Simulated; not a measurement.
# Ba2S2, PBE: a self-consistent calculation at fixed positions

Program: an electronic-structure code (development build), plane waves with its own PAW datasets. The cell is strained, with displaced atoms. It was generated, and needn't be a real material.

## Input

Lengths are in Å, energies in eV and positions fractional. Keys for the starting density, mixing and convergence are left out.

```yaml
crystal:
  lattice:
    - [-3.224635, 6.270828, 2.992202]
    - [3.172545, -0.055914, 3.05194]
    - [3.100463, 3.065244, 0.016168]
  atoms:
    - { symbol: Ba, position: [0.048016, 0.102124, 0.968997] }
    - { symbol: Ba, position: [0.479322, 0.450682, 0.090348] }
    - { symbol: S, position: [0.266655, 0.788164, 0.47197] }
    - { symbol: S, position: [0.731953, 0.300214, 0.483586] }
kpoints:
  mp_grid: { grid: [3, 5, 5], shift: [0.5, 0.0, 0.5] }
magnetization:
  spin_polarized: false
scf:
  occupations: { method: gaussian, width: 0.0313 }
  lower_state_search: "off"
hamiltonian:
  pseudopotentials: { kind: paw }
  xc: pbe
basis:
  ecutwfc: 420
```

## Result

- Free energy: -13710.1208 eV per cell, -3427.5302 eV per atom (its zero depends on the PAW datasets)
- Energy extrapolated to zero smearing: -13710.1208 eV per cell
- Valence electrons: 32
- k-points at the start of the run: 38
- Spin: not polarised

Electrons near each atom are the smooth valence density's integral over a sphere (radii in Å: Ba 1.40, S 1.32). The spheres may overlap, only waves up to 11 Å⁻¹ are summed, and the values aren't ionic charges.

| Atom | Electrons |
|---|---|
| Ba 1 | 7.43 |
| Ba 2 | 7.50 |
| S 3 | 5.55 |
| S 4 | 5.30 |

Long-wave Fourier components of the smooth valence density, as its integral over the cell times exp(-iG·r), in electrons:

| h k l | d, Å | Re | Im |
|---|---|---|---|
| 1 0 0 | 7.176 | -1.52 | -3.29 |
| 0 1 1 | 3.761 | 0.22 | -0.97 |
| 1 0 1 | 3.717 | 0.92 | 1.64 |
| 0 1 0 | 3.703 | -1.02 | -4.17 |
| 1 -1 0 | 3.635 | 2.13 | -1.28 |
| 2 0 0 | 3.588 | 1.24 | -1.47 |
| 1 1 1 | 3.551 | 0.85 | -2.74 |
| 0 0 1 | 3.526 | 1.30 | -2.53 |
| 1 -1 -1 | 3.148 | 13.1 | 2.80 |
| 2 0 1 | 3.113 | 12.6 | -1.68 |
| 1 1 0 | 3.029 | 10.6 | -2.82 |
| 2 -1 0 | 2.920 | 1.20 | 0.68 |
| 2 1 1 | 2.809 | -0.85 | -2.69 |
| 1 0 -1 | 2.803 | 0.99 | -3.44 |

This state isn't known to be the ground state.
